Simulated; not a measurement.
# Rb2Lu2Mo2Te6, r2SCAN: a self-consistent calculation at fixed positions

Program: an electronic-structure code (development build), plane waves with its own PAW datasets. The cell is a known structure type with other elements put in, at an estimated volume. It was generated, and needn't be a real material.

## Input

Lengths are in Å, energies in eV and positions fractional. Keys for the starting density, mixing and convergence are left out.

```yaml
crystal:
  lattice:
    - [4.378556, 0.0, 0.0]
    - [2.189278, -8.296496, 0.0]
    - [0.0, 0.0, -11.500113]
  atoms:
    - { symbol: Rb, position: [0.74838, 0.50324, 0.25] }
    - { symbol: Rb, position: [0.25162, 0.49676, 0.75] }
    - { symbol: Lu, position: [0.0, 0.0, 0.5] }
    - { symbol: Lu, position: [0.0, 0.0, 0.0] }
    - { symbol: Mo, position: [0.45883, 0.08234, 0.25] }
    - { symbol: Mo, position: [0.54117, 0.91766, 0.75] }
    - { symbol: Te, position: [0.37814, 0.24372, 0.4571] }
    - { symbol: Te, position: [0.62186, 0.75628, 0.9571] }
    - { symbol: Te, position: [0.62186, 0.75628, 0.5429] }
    - { symbol: Te, position: [0.37814, 0.24372, 0.0429] }
    - { symbol: Te, position: [0.0632, 0.8736, 0.25] }
    - { symbol: Te, position: [0.9368, 0.1264, 0.75] }
kpoints:
  mp_grid: { grid: [4, 2, 2], shift: [0.5, 0.5, 0.5] }
magnetization:
  spin_polarized: false
scf:
  occupations: { method: fermi_dirac, width: 0.0388 }
  lower_state_search: "off"
hamiltonian:
  pseudopotentials: { kind: paw }
  xc: r2scan
basis:
  ecutwfc: 500
```

## Result

- Free energy: -87956.3795 eV per cell, -7329.6983 eV per atom (its zero depends on the PAW datasets)
- Energy extrapolated to zero smearing: -87956.3542 eV per cell
- Valence electrons: 192
- k-points at the start of the run: 4
- Spin: not polarised

Electrons near each atom are the smooth valence density's integral over a sphere (radii in Å: Rb 1.40, Lu 1.40, Mo 1.40, Te 1.40). The spheres may overlap, only waves up to 11 Å⁻¹ are summed, and the values aren't ionic charges.

| Atom | Electrons |
|---|---|
| Rb 1 | 7.45 |
| Rb 2 | 7.45 |
| Lu 3 | 22.79 |
| Lu 4 | 22.79 |
| Mo 5 | 12.44 |
| Mo 6 | 12.44 |
| Te 7 | 14.22 |
| Te 8 | 14.22 |
| Te 9 | 14.22 |
| Te 10 | 14.22 |
| Te 11 | 14.21 |
| Te 12 | 14.21 |

Long-wave Fourier components of the smooth valence density, as its integral over the cell times exp(-iG·r), in electrons:

| h k l | d, Å | Re | Im |
|---|---|---|---|
| 0 1 0 | 8.296 | 76.4 | 0.00 |
| 0 1 1 | 6.728 | -6.73 | 0.00 |
| 0 1 -1 | 6.728 | 6.73 | 0.00 |
| 0 0 2 | 5.750 | 26.5 | 0.00 |
| 0 1 2 | 4.726 | 19.4 | 0.00 |
| 0 1 -2 | 4.726 | 19.4 | 0.00 |
| 1 0 0 | 4.234 | 7.89 | 0.00 |
| 1 1 0 | 4.234 | 7.88 | 0.00 |
| 0 2 0 | 4.148 | 13.7 | 0.00 |
| 1 0 1 | 3.973 | -11.4 | 0.00 |
| 1 0 -1 | 3.973 | 11.4 | 0.00 |
| 1 1 1 | 3.973 | 11.4 | 0.00 |
| 1 1 -1 | 3.973 | -11.4 | 0.00 |
| 0 2 1 | 3.902 | 5.04 | 0.00 |

This state isn't known to be the ground state.
